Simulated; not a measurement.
# Ag3Tl3S6, PBE: a self-consistent calculation at fixed positions

Program: an electronic-structure code (development build), plane waves with its own PAW datasets. The cell is a known structure type with other elements put in, at an estimated volume. It was generated, and needn't be a real material.

## Input

Lengths are in Å, energies in eV and positions fractional. Keys for the starting density, mixing and convergence are left out.

```yaml
crystal:
  lattice:
    - [2.015779, 3.491428, 0.0]
    - [-2.015779, 3.491428, 0.0]
    - [0.0, 0.0, 18.879971]
  atoms:
    - { symbol: Ag, position: [0.0, 0.0, 0.0] }
    - { symbol: Ag, position: [0.33333, 0.33334, 0.672] }
    - { symbol: Ag, position: [0.66667, 0.66666, 0.328] }
    - { symbol: Tl, position: [0.0, 0.0, 0.5] }
    - { symbol: Tl, position: [0.33333, 0.33334, 0.163] }
    - { symbol: Tl, position: [0.66667, 0.66666, 0.837] }
    - { symbol: S, position: [0.0, 0.0, 0.253] }
    - { symbol: S, position: [0.0, 0.0, 0.747] }
    - { symbol: S, position: [0.33333, 0.33334, 0.926] }
    - { symbol: S, position: [0.66667, 0.66666, 0.074] }
    - { symbol: S, position: [0.33333, 0.33334, 0.406] }
    - { symbol: S, position: [0.66667, 0.66666, 0.594] }
kpoints:
  mp_grid: { grid: [5, 5, 1], shift: [0.0, 0.0, 0.0] }
magnetization:
  spin_polarized: false
scf:
  occupations: { method: fermi_dirac }
  lower_state_search: "off"
hamiltonian:
  pseudopotentials: { kind: paw }
  xc: pbe
basis:
  ecutwfc: 420
```

## Result

- Free energy: -62517.1994 eV per cell, -5209.7666 eV per atom (its zero depends on the PAW datasets)
- Energy extrapolated to zero smearing: -62517.0761 eV per cell
- Valence electrons: 132
- k-points at the start of the run: 5
- Spin: not polarised

Electrons near each atom are the smooth valence density's integral over a sphere (radii in Å: Ag 1.40, Tl 1.40, S 1.32). The spheres may overlap, only waves up to 11 Å⁻¹ are summed, and the values aren't ionic charges.

| Atom | Electrons |
|---|---|
| Ag 1 | 17.92 |
| Ag 2 | 17.89 |
| Ag 3 | 17.89 |
| Tl 4 | 11.13 |
| Tl 5 | 11.15 |
| Tl 6 | 11.15 |
| S 7 | 5.17 |
| S 8 | 5.17 |
| S 9 | 5.18 |
| S 10 | 5.18 |
| S 11 | 5.13 |
| S 12 | 5.13 |

Long-wave Fourier components of the smooth valence density, as its integral over the cell times exp(-iG·r), in electrons:

| h k l | d, Å | Re | Im |
|---|---|---|---|
| 0 0 1 | 18.880 | 2.12 | 0.00 |
| 0 0 2 | 9.440 | -1.33 | 0.00 |
| 0 0 3 | 6.293 | 22.6 | 0.00 |
| 0 0 4 | 4.720 | 2.29 | 0.00 |
| 0 0 5 | 3.776 | -4.24 | 0.00 |
| 1 0 1 | 3.433 | 16.8 | 0.00 |
| 1 0 -1 | 3.433 | -0.84 | 0.00 |
| 0 1 1 | 3.433 | 16.8 | 0.00 |
| 0 1 -1 | 3.433 | -0.84 | 0.00 |
| 1 1 1 | 3.433 | -0.84 | 0.00 |
| 1 1 -1 | 3.433 | 16.8 | 0.00 |
| 0 1 2 | 3.275 | 1.03 | 0.00 |
| 0 1 -2 | 3.275 | 44.7 | 0.00 |
| 1 0 2 | 3.275 | 1.03 | 0.00 |

This state isn't known to be the ground state.
